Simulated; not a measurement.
# Cs2Y2Zn2Te6, r2SCAN: a self-consistent calculation at fixed positions

Program: an electronic-structure code (development build), plane waves with its own PAW datasets. The cell is a known structure type with other elements put in, at an estimated volume. It was generated, and needn't be a real material.

## Input

Lengths are in Å, energies in eV and positions fractional. Keys for the starting density, mixing and convergence are left out.

```yaml
crystal:
  lattice:
    - [4.338241, 0.0, 0.0]
    - [2.16912, -8.267675, 0.0]
    - [0.0, 0.0, -11.498644]
  atoms:
    - { symbol: Cs, position: [0.74425, 0.5115, 0.75] }
    - { symbol: Cs, position: [0.25575, 0.4885, 0.25] }
    - { symbol: "Y", position: [0.0, 0.0, 0.0] }
    - { symbol: "Y", position: [0.0, 0.0, 0.5] }
    - { symbol: Zn, position: [0.46051, 0.07898, 0.75] }
    - { symbol: Zn, position: [0.53949, 0.92102, 0.25] }
    - { symbol: Te, position: [0.37729, 0.24542, 0.94335] }
    - { symbol: Te, position: [0.62271, 0.75458, 0.44335] }
    - { symbol: Te, position: [0.62271, 0.75458, 0.05665] }
    - { symbol: Te, position: [0.37729, 0.24542, 0.55665] }
    - { symbol: Te, position: [0.05894, 0.88212, 0.75] }
    - { symbol: Te, position: [0.94106, 0.11788, 0.25] }
kpoints:
  mp_grid: { grid: [4, 2, 2], shift: [0.5, 0.5, 0.5] }
magnetization:
  spin_polarized: false
scf:
  occupations: { method: gaussian, width: 0.036 }
  lower_state_search: "off"
hamiltonian:
  pseudopotentials: { kind: paw }
  xc: r2scan
basis:
  ecutwfc: 500
```

## Result

- Free energy: -67727.3938 eV per cell, -5643.9495 eV per atom (its zero depends on the PAW datasets)
- Energy extrapolated to zero smearing: -67727.3938 eV per cell
- Valence electrons: 160
- k-points at the start of the run: 4
- Spin: not polarised

Electrons near each atom are the smooth valence density's integral over a sphere (radii in Å: Cs 1.40, Y 1.40, Zn 1.40, Te 1.40). The spheres may overlap, only waves up to 11 Å⁻¹ are summed, and the values aren't ionic charges.

| Atom | Electrons |
|---|---|
| Cs 1 | 6.69 |
| Cs 2 | 6.69 |
| Y 3 | 8.81 |
| Y 4 | 8.81 |
| Zn 5 | 11.24 |
| Zn 6 | 11.24 |
| Te 7 | 14.25 |
| Te 8 | 14.25 |
| Te 9 | 14.25 |
| Te 10 | 14.25 |
| Te 11 | 14.28 |
| Te 12 | 14.28 |

Long-wave Fourier components of the smooth valence density, as its integral over the cell times exp(-iG·r), in electrons:

| h k l | d, Å | Re | Im |
|---|---|---|---|
| 0 1 0 | 8.268 | 47.6 | 0.00 |
| 0 1 1 | 6.713 | 10.2 | 0.00 |
| 0 1 -1 | 6.713 | -10.2 | 0.00 |
| 0 0 2 | 5.749 | -2.80 | 0.00 |
| 0 1 2 | 4.720 | -9.14 | 0.00 |
| 0 1 -2 | 4.720 | -9.14 | 0.00 |
| 1 0 0 | 4.196 | -17.2 | 0.00 |
| 1 1 0 | 4.196 | -17.2 | 0.00 |
| 0 2 0 | 4.134 | -11.3 | 0.00 |
| 1 1 1 | 3.942 | -15.1 | 0.00 |
| 1 1 -1 | 3.942 | 15.1 | 0.00 |
| 1 0 1 | 3.942 | 15.1 | 0.00 |
| 1 0 -1 | 3.942 | -15.1 | 0.00 |
| 0 2 1 | 3.890 | -4.74 | 0.00 |

This state isn't known to be the ground state.
